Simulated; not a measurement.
# Sn4Hf4, HSE06: a self-consistent calculation at fixed positions

Program: an electronic-structure code (development build), plane waves with its own PAW datasets. The cell is strained, with displaced atoms. It was generated, and needn't be a real material.

## Input

Lengths are in Å, energies in eV and positions fractional. Keys for the starting density, mixing and convergence are left out.

```yaml
crystal:
  lattice:
    - [5.468833, -0.059646, 0.045028]
    - [-0.059646, 5.480057, -0.054506]
    - [0.045028, -0.054506, 5.553846]
  atoms:
    - { symbol: Sn, position: [0.811106, 0.88064, 0.85848] }
    - { symbol: Sn, position: [0.691208, 0.220494, 0.329405] }
    - { symbol: Sn, position: [0.415121, 0.630171, 0.116612] }
    - { symbol: Sn, position: [0.211752, 0.368538, 0.637942] }
    - { symbol: Hf, position: [0.198055, 0.169388, 0.146043] }
    - { symbol: Hf, position: [0.340276, 0.866132, 0.665803] }
    - { symbol: Hf, position: [0.656897, 0.38374, 0.833293] }
    - { symbol: Hf, position: [0.856675, 0.629078, 0.366307] }
kpoints:
  mp_grid: { grid: [2, 2, 2], shift: [0, 0, 0] }
magnetization:
  spin_polarized: false
scf:
  occupations: { method: fermi_dirac, width: 0.0767 }
hamiltonian:
  pseudopotentials: { kind: paw }
  xc: hse06
basis:
  ecutwfc: 420
```

## Result

The hybrid ran on the mesh above. Its free energy and density were then corrected to a 4×4×3 mesh, by adding the change that a PBE run showed between the two meshes.

- Free energy: -86998.1297 eV per cell, -10874.7662 eV per atom (its zero depends on the PAW datasets)
- Valence electrons: 160
- k-points at the start of the run: 8
- Spin: not polarised

Electrons near each atom are the smooth valence density's integral over a sphere (radii in Å: Sn 1.40, Hf 1.40). The spheres may overlap, only waves up to 11 Å⁻¹ are summed, and the values aren't ionic charges.

| Atom | Electrons |
|---|---|
| Sn 1 | 12.51 |
| Sn 2 | 12.70 |
| Sn 3 | 12.74 |
| Sn 4 | 12.62 |
| Hf 5 | 23.97 |
| Hf 6 | 23.98 |
| Hf 7 | 24.31 |
| Hf 8 | 24.14 |

Long-wave Fourier components of the smooth valence density, as its integral over the cell times exp(-iG·r), in electrons:

| h k l | d, Å | Re | Im |
|---|---|---|---|
| 0 0 1 | 5.553 | 1.40 | 4.28 |
| 0 1 0 | 5.478 | -11.6 | -5.21 |
| 1 0 0 | 5.467 | -10.5 | 0.54 |
| 0 1 -1 | 3.938 | 11.8 | -20.3 |
| 1 0 1 | 3.927 | -6.79 | -21.3 |
| 1 -1 0 | 3.912 | 6.75 | -26.4 |
| 1 0 -1 | 3.865 | -10.0 | 18.6 |
| 0 1 1 | 3.862 | -3.83 | -11.1 |
| 1 1 0 | 3.829 | -2.86 | -24.5 |
| 1 -1 1 | 3.237 | 22.3 | -10.5 |
| 1 -1 -1 | 3.161 | 25.8 | 24.7 |
| 1 1 -1 | 3.156 | 16.3 | -24.2 |
| 1 1 1 | 3.148 | 16.3 | 20.1 |
| 0 0 2 | 2.776 | -28.4 | -0.78 |

This state isn't known to be the ground state.
